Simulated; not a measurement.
# Cs2Gd2Zn2Se5, PBE: a self-consistent calculation at fixed positions

Program: an electronic-structure code (development build), plane waves with its own PAW datasets. The cell is a crystal's, with a point defect. It was generated, and needn't be a real material.

## Input

Lengths are in Å, energies in eV and positions fractional. Keys for the starting density, mixing and convergence are left out.

```yaml
crystal:
  lattice:
    - [4.234223, -0.050203, -0.072993]
    - [2.212045, -8.058907, 0.161448]
    - [0.192777, 0.276455, -10.686843]
  atoms:
    - { symbol: Cs, position: [0.791319, 0.551065, 0.735487] }
    - { symbol: Cs, position: [0.268436, 0.474186, 0.239873] }
    - { symbol: Gd, position: [0.028296, 0.967838, 0.013656] }
    - { symbol: Gd, position: [0.939307, 0.980521, 0.503878] }
    - { symbol: Zn, position: [0.451284, 0.108934, 0.731971] }
    - { symbol: Zn, position: [0.538766, 0.924069, 0.248951] }
    - { symbol: Se, position: [0.449151, 0.225499, 0.941753] }
    - { symbol: Se, position: [0.688852, 0.755938, 0.416889] }
    - { symbol: Se, position: [0.367661, 0.234393, 0.574337] }
    - { symbol: Se, position: [0.081038, 0.910448, 0.761452] }
    - { symbol: Se, position: [0.974384, 0.08243, 0.251725] }
kpoints:
  mp_grid: { grid: [5, 3, 2], shift: [0.5, 0.5, 0.5] }
magnetization:
  spin_polarized: false
scf:
  occupations: { method: fermi_dirac }
  lower_state_search: "off"
hamiltonian:
  pseudopotentials: { kind: paw }
  xc: pbe
basis:
  ecutwfc: 420
```

## Result

- Free energy: -63986.6715 eV per cell, -5816.9701 eV per atom (its zero depends on the PAW datasets)
- Energy extrapolated to zero smearing: -63985.7733 eV per cell
- Valence electrons: 158
- k-points at the start of the run: 15
- Spin: not polarised

Electrons near each atom are the smooth valence density's integral over a sphere (radii in Å: Cs 1.40, Gd 1.40, Zn 1.40, Se 1.40). The spheres may overlap, only waves up to 11 Å⁻¹ are summed, and the values aren't ionic charges.

| Atom | Electrons |
|---|---|
| Cs 1 | 6.68 |
| Cs 2 | 6.70 |
| Gd 3 | 15.87 |
| Gd 4 | 15.93 |
| Zn 5 | 11.79 |
| Zn 6 | 11.40 |
| Se 7 | 15.03 |
| Se 8 | 15.21 |
| Se 9 | 15.40 |
| Se 10 | 15.15 |
| Se 11 | 15.21 |

Long-wave Fourier components of the smooth valence density, as its integral over the cell times exp(-iG·r), in electrons:

| h k l | d, Å | Re | Im |
|---|---|---|---|
| 0 0 1 | 10.672 | -13.4 | 3.65 |
| 0 1 0 | 8.024 | 66.8 | -9.92 |
| 0 1 -1 | 6.577 | -12.8 | -9.80 |
| 0 1 1 | 6.261 | 13.1 | -12.1 |
| 0 0 2 | 5.336 | -5.62 | 4.97 |
| 0 1 -2 | 4.552 | 15.3 | -5.90 |
| 0 1 2 | 4.342 | -14.9 | -7.21 |
| 1 1 0 | 4.117 | -0.25 | 19.8 |
| 1 0 0 | 4.066 | 5.09 | -3.89 |
| 0 2 0 | 4.012 | 14.4 | 0.59 |
| 1 1 1 | 3.870 | 5.11 | -0.52 |
| 1 0 1 | 3.862 | 18.3 | -19.2 |
| 0 2 -1 | 3.820 | 8.04 | 11.7 |
| 1 1 -1 | 3.813 | 29.4 | 4.31 |

This state isn't known to be the ground state.
